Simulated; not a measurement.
# B2Sn2Nb2, PBE: a self-consistent calculation at fixed positions

Program: an electronic-structure code (development build), plane waves with its own PAW datasets. The cell is a known structure type with other elements put in, at an estimated volume. It was generated, and needn't be a real material.

## Input

Lengths are in Å, energies in eV and positions fractional. Keys for the starting density, mixing and convergence are left out.

```yaml
crystal:
  lattice:
    - [3.751739, 0.0, 0.0]
    - [1.87587, -7.720455, 0.0]
    - [0.0, 0.0, -3.576092]
  atoms:
    - { symbol: B, position: [0.293, 0.414, 0.75] }
    - { symbol: B, position: [0.707, 0.586, 0.25] }
    - { symbol: Sn, position: [0.46, 0.08, 0.75] }
    - { symbol: Sn, position: [0.54, 0.92, 0.25] }
    - { symbol: Nb, position: [0.099, 0.802, 0.75] }
    - { symbol: Nb, position: [0.901, 0.198, 0.25] }
kpoints:
  mp_grid: { grid: [5, 3, 5], shift: [0.5, 0.5, 0.5] }
magnetization:
  spin_polarized: false
scf:
  occupations: { method: gaussian, width: 0.1627 }
  lower_state_search: "off"
hamiltonian:
  pseudopotentials: { kind: paw }
  xc: pbe
basis:
  ecutwfc: 420
```

## Result

- Free energy: -21450.1004 eV per cell, -3575.0167 eV per atom (its zero depends on the PAW datasets)
- Energy extrapolated to zero smearing: -21450.0829 eV per cell
- Valence electrons: 60
- k-points at the start of the run: 24
- Spin: not polarised

Electrons near each atom are the smooth valence density's integral over a sphere (radii in Å: B 1.15, Sn 1.40, Nb 1.40). The spheres may overlap, only waves up to 11 Å⁻¹ are summed, and the values aren't ionic charges.

| Atom | Electrons |
|---|---|
| B 1 | 2.04 |
| B 2 | 2.04 |
| Sn 3 | 13.50 |
| Sn 4 | 13.50 |
| Nb 5 | 11.39 |
| Nb 6 | 11.39 |

Long-wave Fourier components of the smooth valence density, as its integral over the cell times exp(-iG·r), in electrons:

| h k l | d, Å | Re | Im |
|---|---|---|---|
| 0 1 0 | 7.721 | 25.1 | 0.00 |
| 0 2 0 | 3.860 | -1.28 | 0.00 |
| 1 1 0 | 3.646 | -5.85 | 0.00 |
| 1 0 0 | 3.646 | -5.85 | 0.00 |
| 0 1 1 | 3.245 | -4.09 | 0.00 |
| 0 1 -1 | 3.245 | 4.09 | 0.00 |
| 1 2 0 | 3.032 | -14.1 | 0.00 |
| 1 -1 0 | 3.032 | -14.1 | 0.00 |
| 0 2 1 | 2.623 | 3.43 | 0.00 |
| 0 2 -1 | 2.623 | -3.43 | 0.00 |
| 0 3 0 | 2.574 | -8.43 | 0.00 |
| 1 0 1 | 2.553 | 11.4 | 0.00 |
| 1 0 -1 | 2.553 | -11.4 | 0.00 |
| 1 1 1 | 2.553 | -11.4 | 0.00 |

This state isn't known to be the ground state.
